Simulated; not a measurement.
# Ir2Ti3O4Cl2, PBE +U: a self-consistent calculation at fixed positions

Program: an electronic-structure code (development build), plane waves with its own PAW datasets. The cell is a known structure type with other elements put in, at an estimated volume. It was generated, and needn't be a real material.

## Input

Lengths are in Å, energies in eV and positions fractional. Keys for the starting density, mixing and convergence are left out.

```yaml
crystal:
  lattice:
    - [0.0, 5.04774141, 0.0]
    - [5.04774141, 0.0, 0.0]
    - [2.5238712, 2.5238712, -6.31676843]
  atoms:
    - { symbol: Ir, position: [0.36, 0.36, 0.28], spin: 1.0 }
    - { symbol: Ir, position: [0.64, 0.64, 0.72], spin: 1.0 }
    - { symbol: Ti, position: [0.5, 0.0, 0.0], spin: 1.0 }
    - { symbol: Ti, position: [0.0, 0.5, 0.0], spin: 1.0 }
    - { symbol: Ti, position: [0.0, 0.0, 0.0], spin: 1.0 }
    - { symbol: O, position: [0.25, 0.25, 0.0], spin: 0.0 }
    - { symbol: O, position: [0.25, 0.75, 0.0], spin: 0.0 }
    - { symbol: O, position: [0.75, 0.75, 0.0], spin: 0.0 }
    - { symbol: O, position: [0.75, 0.25, 0.0], spin: 0.0 }
    - { symbol: Cl, position: [0.75, 0.25, 0.5], spin: 0.0 }
    - { symbol: Cl, position: [0.25, 0.75, 0.5], spin: 0.0 }
kpoints:
  mp_grid: { grid: [4, 4, 3], shift: [0.5, 0.5, 0.0] }
magnetization:
  spin_polarized: true
scf:
  occupations: { method: fermi_dirac }
hamiltonian:
  pseudopotentials: { kind: paw }
  xc: pbe
  hubbard:
    projectors: all-electron-ortho-atomic
    sites:
      - { species: Ir, l: d, u_eff: 0.87 }
      - { species: Ti, l: d, u_eff: 4.87 }
basis:
  ecutwfc: 420
```

## Result

- Free energy: -35778.3627 eV per cell, -3252.5784 eV per atom (its zero depends on the PAW datasets)
- Energy extrapolated to zero smearing: -35778.2894 eV per cell
- Valence electrons: 108
- k-points at the start of the run: 16
- Spin: collinear
- Total spin moment of the cell: about 2.5 μB

Electrons near each atom are the smooth valence density's integral over a sphere (radii in Å: Ir 1.40, Ti 1.40, O 0.95, Cl 1.28). The spheres may overlap, only waves up to 11 Å⁻¹ are summed, and the values aren't ionic charges. The spin moments are the program's own, from other spheres that don't overlap.

| Atom | Electrons | Spin moment, μB |
|---|---|---|
| Ir 1 | 15.55 | 1.29 |
| Ir 2 | 15.55 | 1.29 |
| Ti 3 | 13.12 | -0.50 |
| Ti 4 | 13.12 | -0.50 |
| Ti 5 | 13.32 | 0.45 |
| O 6 | 6.04 | 0.07 |
| O 7 | 6.04 | 0.07 |
| O 8 | 6.04 | 0.07 |
| O 9 | 6.04 | 0.07 |
| Cl 10 | 6.13 | 0.05 |
| Cl 11 | 6.13 | 0.05 |

Long-wave Fourier components of the smooth valence density, as its integral over the cell times exp(-iG·r), in electrons:

| h k l | d, Å | Re | Im |
|---|---|---|---|
| 0 0 1 | 6.317 | 35.9 | 0.00 |
| 0 1 0 | 4.687 | -7.77 | 0.00 |
| 0 1 1 | 4.687 | -7.76 | 0.00 |
| 1 0 0 | 4.687 | -7.77 | 0.00 |
| 1 0 1 | 4.687 | -7.76 | 0.00 |
| 1 1 1 | 3.569 | 6.31 | 0.00 |
| 1 -1 0 | 3.569 | 6.31 | 0.00 |
| 1 0 2 | 3.234 | 26.5 | 0.00 |
| 0 1 2 | 3.234 | 26.5 | 0.00 |
| 0 1 -1 | 3.234 | 26.5 | 0.00 |
| 1 0 -1 | 3.234 | 26.5 | 0.00 |
| 0 0 2 | 3.158 | 29.1 | 0.00 |
| 1 1 0 | 3.107 | -3.96 | 0.00 |
| 1 1 2 | 3.107 | -3.96 | 0.00 |

This state isn't known to be the ground state.
